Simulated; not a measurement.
# Ag2La2Sb5, PBE: a self-consistent calculation at fixed positions

Program: an electronic-structure code (development build), plane waves with its own PAW datasets. The cell is a crystal's, with a point defect. It was generated, and needn't be a real material.

## Input

Lengths are in Å, energies in eV and positions fractional. Keys for the starting density, mixing and convergence are left out.

```yaml
crystal:
  lattice:
    - [4.38069, -0.004463, 0.008024]
    - [-0.004463, 4.356801, -0.022223]
    - [0.019856, -0.054995, 10.789641]
  atoms:
    - { symbol: Ag, position: [0.772079, 0.248869, 0.992498] }
    - { symbol: Ag, position: [0.255844, 0.746354, 0.000575] }
    - { symbol: La, position: [0.23274, 0.26201, 0.764433] }
    - { symbol: La, position: [0.7697, 0.762036, 0.22233] }
    - { symbol: Sb, position: [0.240439, 0.249105, 0.31921] }
    - { symbol: Sb, position: [0.750454, 0.767183, 0.677336] }
    - { symbol: Sb, position: [0.75727, 0.236568, 0.505349] }
    - { symbol: Sb, position: [0.25466, 0.735978, 0.498266] }
    - { symbol: Sb, position: [0.187753, 0.225958, 0.112494] }
kpoints:
  mp_grid: { grid: [4, 4, 2], shift: [0.5, 0.0, 0.0] }
magnetization:
  spin_polarized: false
scf:
  occupations: { method: fermi_dirac }
  lower_state_search: "off"
hamiltonian:
  pseudopotentials: { kind: paw }
  xc: pbe
basis:
  ecutwfc: 420
```

## Result

- Free energy: -60099.0944 eV per cell, -6677.6772 eV per atom (its zero depends on the PAW datasets)
- Energy extrapolated to zero smearing: -60098.9987 eV per cell
- Valence electrons: 135
- k-points at the start of the run: 16
- Spin: not polarised

Electrons near each atom are the smooth valence density's integral over a sphere (radii in Å: Ag 1.40, La 1.40, Sb 1.40). The spheres may overlap, only waves up to 11 Å⁻¹ are summed, and the values aren't ionic charges.

| Atom | Electrons |
|---|---|
| Ag 1 | 18.40 |
| Ag 2 | 18.33 |
| La 3 | 8.27 |
| La 4 | 8.38 |
| Sb 5 | 13.71 |
| Sb 6 | 13.33 |
| Sb 7 | 13.25 |
| Sb 8 | 13.24 |
| Sb 9 | 14.08 |

Long-wave Fourier components of the smooth valence density, as its integral over the cell times exp(-iG·r), in electrons:

| h k l | d, Å | Re | Im |
|---|---|---|---|
| 0 0 1 | 10.789 | 9.33 | -8.14 |
| 0 0 2 | 5.395 | 29.2 | -12.9 |
| 1 0 0 | 4.381 | 8.37 | -10.5 |
| 0 1 0 | 4.357 | 2.74 | -11.2 |
| 1 0 1 | 4.064 | -11.2 | -10.8 |
| 0 1 -1 | 4.054 | 14.1 | -6.89 |
| 1 0 -1 | 4.054 | 20.1 | -4.20 |
| 0 1 1 | 4.026 | -13.0 | -8.74 |
| 0 0 3 | 3.596 | 18.4 | -6.05 |
| 1 0 2 | 3.407 | 8.82 | -4.36 |
| 0 1 -2 | 3.406 | -9.34 | 1.65 |
| 1 0 -2 | 3.395 | -7.55 | 2.19 |
| 0 1 2 | 3.373 | 7.82 | -3.33 |
| 1 -1 0 | 3.092 | -8.31 | 9.08 |

This state isn't known to be the ground state.
